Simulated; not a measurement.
# Br4V2, PBE: a self-consistent calculation at fixed positions

Program: an electronic-structure code (development build), plane waves with its own PAW datasets. The cell is a known structure type with other elements put in, at an estimated volume. It was generated, and needn't be a real material.

## Input

Lengths are in Å, energies in eV and positions fractional. Keys for the starting density, mixing and convergence are left out.

```yaml
crystal:
  lattice:
    - [0.0, 0.0, 5.610537]
    - [5.636854, 0.0, 0.0]
    - [2.818427, 5.265888, -2.805269]
  atoms:
    - { symbol: Br, position: [0.11501, 0.09919, 0.23002] }
    - { symbol: Br, position: [0.88499, 0.90081, 0.76998] }
    - { symbol: Br, position: [0.38499, 0.32921, 0.76998] }
    - { symbol: Br, position: [0.61501, 0.67079, 0.23002] }
    - { symbol: V, position: [0.25, 0.0, 0.0] }
    - { symbol: V, position: [0.75, 0.0, 0.0] }
kpoints:
  mp_grid: { grid: [4, 4, 4], shift: [0.0, 0.0, 0.5] }
magnetization:
  spin_polarized: false
scf:
  occupations: { method: gaussian, width: 0.0815 }
  lower_state_search: "off"
hamiltonian:
  pseudopotentials: { kind: paw }
  xc: pbe
basis:
  ecutwfc: 420
```

## Result

- Free energy: -16958.6235 eV per cell, -2826.4373 eV per atom (its zero depends on the PAW datasets)
- Energy extrapolated to zero smearing: -16958.6168 eV per cell
- Valence electrons: 54
- k-points at the start of the run: 17
- Spin: not polarised

Electrons near each atom are the smooth valence density's integral over a sphere (radii in Å: Br 1.40, V 1.40). The spheres may overlap, only waves up to 11 Å⁻¹ are summed, and the values aren't ionic charges.

| Atom | Electrons |
|---|---|
| Br 1 | 6.41 |
| Br 2 | 6.41 |
| Br 3 | 6.41 |
| Br 4 | 6.41 |
| V 5 | 13.12 |
| V 6 | 13.12 |

Long-wave Fourier components of the smooth valence density, as the integral over the cell of the density times exp(-iG·r), in electrons:

| h k l | d, Å | Re | Im |
|---|---|---|---|
| 0 0 1 | 5.266 | 24.7 | 0.00 |
| 0 1 0 | 4.970 | 25.0 | 0.00 |
| 0 1 1 | 4.970 | 25.0 | 0.00 |
| 1 1 1 | 3.173 | -12.1 | 0.00 |
| 1 -1 0 | 3.173 | 12.1 | 0.00 |
| 1 1 -1 | 3.173 | 12.1 | 0.00 |
| 1 -1 -2 | 3.173 | -12.1 | 0.00 |
| 0 1 2 | 2.980 | 15.3 | 0.00 |
| 0 1 -1 | 2.980 | 15.3 | 0.00 |
| 0 2 1 | 2.818 | 7.14 | 0.00 |
| 2 0 -1 | 2.805 | -6.14 | 0.00 |
| 0 0 2 | 2.633 | 6.98 | 0.00 |
| 0 2 0 | 2.485 | 13.6 | 0.00 |
| 0 2 2 | 2.485 | 13.6 | 0.00 |

This state isn't known to be the ground state.
